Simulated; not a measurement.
# TbCu, PBE: a self-consistent calculation at fixed positions

Program: an electronic-structure code (development build), plane waves with its own PAW datasets. The cell is a known structure type with other elements put in, then strained and with its atoms displaced. It was generated, and needn't be a real material.

## Input

Lengths are in Å, energies in eV and positions fractional. Keys for the starting density, mixing and convergence are left out.

```yaml
crystal:
  lattice:
    - [0.027235, 2.713744, 2.688357]
    - [2.660083, 0.003351, 2.712241]
    - [2.622879, 2.700424, 0.040554]
  atoms:
    - { symbol: Tb, position: [0.983804, 0.02574, 0.978672] }
    - { symbol: Cu, position: [0.474153, 0.50629, 0.564936] }
kpoints:
  mp_grid: { grid: [6, 6, 6], shift: [0.5, 0.5, 0.5] }
magnetization:
  spin_polarized: false
scf:
  occupations: { method: fermi_dirac }
  lower_state_search: "off"
hamiltonian:
  pseudopotentials: { kind: paw }
  xc: pbe
basis:
  ecutwfc: 420
```

## Result

- Free energy: -16563.1028 eV per cell, -8281.5514 eV per atom (its zero depends on the PAW datasets)
- Energy extrapolated to zero smearing: -16562.7118 eV per cell
- Valence electrons: 38
- k-points at the start of the run: 108
- Spin: not polarised

Electrons near each atom are the smooth valence density's integral over a sphere (radii in Å: Tb 1.40, Cu 1.40). The spheres may overlap, only waves up to 11 Å⁻¹ are summed, and the values aren't ionic charges.

| Atom | Electrons |
|---|---|
| Tb 1 | 17.16 |
| Cu 2 | 18.88 |

Long-wave Fourier components of the smooth valence density, as its integral over the cell times exp(-iG·r), in electrons:

| h k l | d, Å | Re | Im |
|---|---|---|---|
| 1 1 1 | 3.111 | -2.25 | 5.07 |
| 0 1 0 | 3.106 | -2.97 | -1.35 |
| 1 0 0 | 3.068 | -2.72 | -1.18 |
| 0 0 1 | 3.048 | -1.75 | 7.42 |
| 1 0 1 | 2.705 | 23.8 | -0.87 |
| 1 1 0 | 2.679 | 24.2 | 1.05 |
| 0 1 1 | 2.627 | 22.7 | -6.18 |
| 2 1 1 | 1.910 | 17.9 | -0.07 |
| 1 2 1 | 1.899 | 17.4 | -4.09 |
| 0 1 -1 | 1.898 | 17.0 | 1.81 |
| 1 -1 0 | 1.888 | 17.4 | 4.02 |
| 1 1 2 | 1.881 | 15.2 | -5.40 |
| 1 0 -1 | 1.853 | 15.8 | 5.51 |
| 2 1 2 | 1.630 | -2.78 | 6.45 |

This state isn't known to be the ground state.
